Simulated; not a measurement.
# Yb2Ni2Al4, a composed functional: a self-consistent calculation at fixed positions

Program: an electronic-structure code (development build), plane waves with its own PAW datasets. The cell is strained, with displaced atoms. It was generated, and needn't be a real material.

## Input

Lengths are in Å, energies in eV and positions fractional. Keys for the starting density, mixing and convergence are left out.

```yaml
crystal:
  lattice:
    - [3.970056, 0.029818, -0.022879]
    - [1.948536, -4.984786, -0.012214]
    - [0.038644, -0.001069, -6.841782]
  atoms:
    - { symbol: Yb, position: [0.377448, 0.145651, 0.735441] }
    - { symbol: Yb, position: [0.537503, 0.898346, 0.253882] }
    - { symbol: Ni, position: [0.737252, 0.591514, 0.749546] }
    - { symbol: Ni, position: [0.294386, 0.404063, 0.258996] }
    - { symbol: Al, position: [0.158823, 0.705556, 0.94248] }
    - { symbol: Al, position: [0.851737, 0.319909, 0.455339] }
    - { symbol: Al, position: [0.858626, 0.29276, 0.04133] }
    - { symbol: Al, position: [0.158692, 0.692395, 0.534872] }
kpoints:
  mp_grid: { grid: [5, 4, 3], shift: [0.0, 0.5, 0.5] }
magnetization:
  spin_polarized: false
scf:
  occupations: { method: fermi_dirac }
  lower_state_search: standard
hamiltonian:
  pseudopotentials: { kind: paw }
  xc: { exchange: r2scan, correlation: pbesol }
basis:
  ecutwfc: 500
```

## Result

- Free energy: -41507.5441 eV per cell, -5188.4430 eV per atom (its zero depends on the PAW datasets)
- Energy extrapolated to zero smearing: -41507.3829 eV per cell
- Valence electrons: 96
- k-points at the start of the run: 30
- Spin: not polarised

Electrons near each atom are the smooth valence density's integral over a sphere (radii in Å: Yb 1.40, Ni 1.38, Al 1.40). The spheres may overlap, only waves up to 11 Å⁻¹ are summed, and the values aren't ionic charges.

| Atom | Electrons |
|---|---|
| Yb 1 | 22.16 |
| Yb 2 | 22.17 |
| Ni 3 | 17.99 |
| Ni 4 | 17.99 |
| Al 5 | 2.22 |
| Al 6 | 2.39 |
| Al 7 | 2.22 |
| Al 8 | 2.33 |

Long-wave Fourier components of the smooth valence density, as its integral over the cell times exp(-iG·r), in electrons:

| h k l | d, Å | Re | Im |
|---|---|---|---|
| 0 0 1 | 6.841 | -3.64 | 0.03 |
| 0 1 0 | 4.999 | -0.37 | -4.37 |
| 0 1 1 | 4.037 | 7.63 | -2.50 |
| 0 1 -1 | 4.036 | -8.35 | 5.47 |
| 1 0 0 | 3.708 | -33.9 | -8.13 |
| 1 1 0 | 3.671 | -44.4 | -3.70 |
| 0 0 2 | 3.421 | -61.1 | -0.54 |
| 1 0 1 | 3.275 | -9.53 | 9.00 |
| 1 1 1 | 3.249 | 18.4 | -4.14 |
| 1 0 -1 | 3.246 | 13.0 | -5.46 |
| 1 1 -1 | 3.220 | -13.8 | 2.51 |
| 0 1 2 | 2.824 | -2.54 | 0.78 |
| 0 1 -2 | 2.822 | 1.38 | 5.53 |
| 1 -1 0 | 2.571 | 8.73 | -5.30 |

This state isn't known to be the ground state.
